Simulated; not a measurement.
# Ag3Mg3Ce3, RPBE: a self-consistent calculation at fixed positions

Program: an electronic-structure code (development build), plane waves with its own PAW datasets. The cell is a known structure type with other elements put in, then strained and with its atoms displaced. It was generated, and needn't be a real material.

## Input

Lengths are in Å, energies in eV and positions fractional. Keys for the starting density, mixing and convergence are left out.

```yaml
crystal:
  lattice:
    - [3.795291, 6.561056, -0.004795]
    - [-3.789785, 6.557877, -0.006171]
    - [0.000831, -0.003826, 4.578943]
  atoms:
    - { symbol: Ag, position: [0.003371, 0.008739, 0.9515] }
    - { symbol: Ag, position: [0.309928, 0.341822, 0.489042] }
    - { symbol: Ag, position: [0.659611, 0.68247, 0.496639] }
    - { symbol: Mg, position: [0.767339, 0.239614, 0.497795] }
    - { symbol: Mg, position: [0.236892, 0.023999, 0.493318] }
    - { symbol: Mg, position: [0.940033, 0.811382, 0.537083] }
    - { symbol: Ce, position: [0.425077, 0.580451, 0.025841] }
    - { symbol: Ce, position: [0.582205, 0.98642, 0.990279] }
    - { symbol: Ce, position: [0.99803, 0.384867, 0.982299] }
kpoints:
  mp_grid: { grid: [3, 3, 4], shift: [0.5, 0.0, 0.5] }
magnetization:
  spin_polarized: false
scf:
  occupations: { method: fermi_dirac, width: 0.0733 }
  lower_state_search: "off"
hamiltonian:
  pseudopotentials: { kind: paw }
  xc: rpbe
basis:
  ecutwfc: 420
```

## Result

- Free energy: -48331.9899 eV per cell, -5370.2211 eV per atom (its zero depends on the PAW datasets)
- Energy extrapolated to zero smearing: -48331.7429 eV per cell
- Valence electrons: 123
- k-points at the start of the run: 18
- Spin: not polarised

Electrons near each atom are the smooth valence density's integral over a sphere (radii in Å: Ag 1.40, Mg 1.40, Ce 1.40). The spheres may overlap, only waves up to 11 Å⁻¹ are summed, and the values aren't ionic charges.

| Atom | Electrons |
|---|---|
| Ag 1 | 18.20 |
| Ag 2 | 18.10 |
| Ag 3 | 18.16 |
| Mg 4 | 8.99 |
| Mg 5 | 9.02 |
| Mg 6 | 9.00 |
| Ce 7 | 9.26 |
| Ce 8 | 9.30 |
| Ce 9 | 9.32 |

Long-wave Fourier components of the smooth valence density, as the integral over the cell of the density times exp(-iG·r), in electrons:

| h k l | d, Å | Re | Im |
|---|---|---|---|
| 1 0 0 | 6.569 | 4.56 | 1.98 |
| 0 1 0 | 6.564 | 7.76 | -2.61 |
| 1 1 0 | 6.559 | 0.08 | -4.86 |
| 0 0 1 | 4.579 | -18.6 | 4.88 |
| 1 -1 0 | 3.792 | 36.3 | 6.51 |
| 2 1 0 | 3.790 | 27.1 | 4.78 |
| 1 2 0 | 3.787 | 23.9 | -4.40 |
| 1 1 -1 | 3.758 | 19.7 | -5.14 |
| 0 1 -1 | 3.757 | 14.0 | -6.63 |
| 1 0 -1 | 3.757 | 15.9 | -9.30 |
| 1 0 1 | 3.756 | 11.6 | 6.34 |
| 0 1 1 | 3.753 | 11.6 | 5.64 |
| 1 1 1 | 3.752 | 17.7 | 1.17 |
| 2 0 0 | 3.284 | -0.23 | 1.71 |

This state isn't known to be the ground state. Spin polarisation was switched off, and a magnetic state may lie much lower.
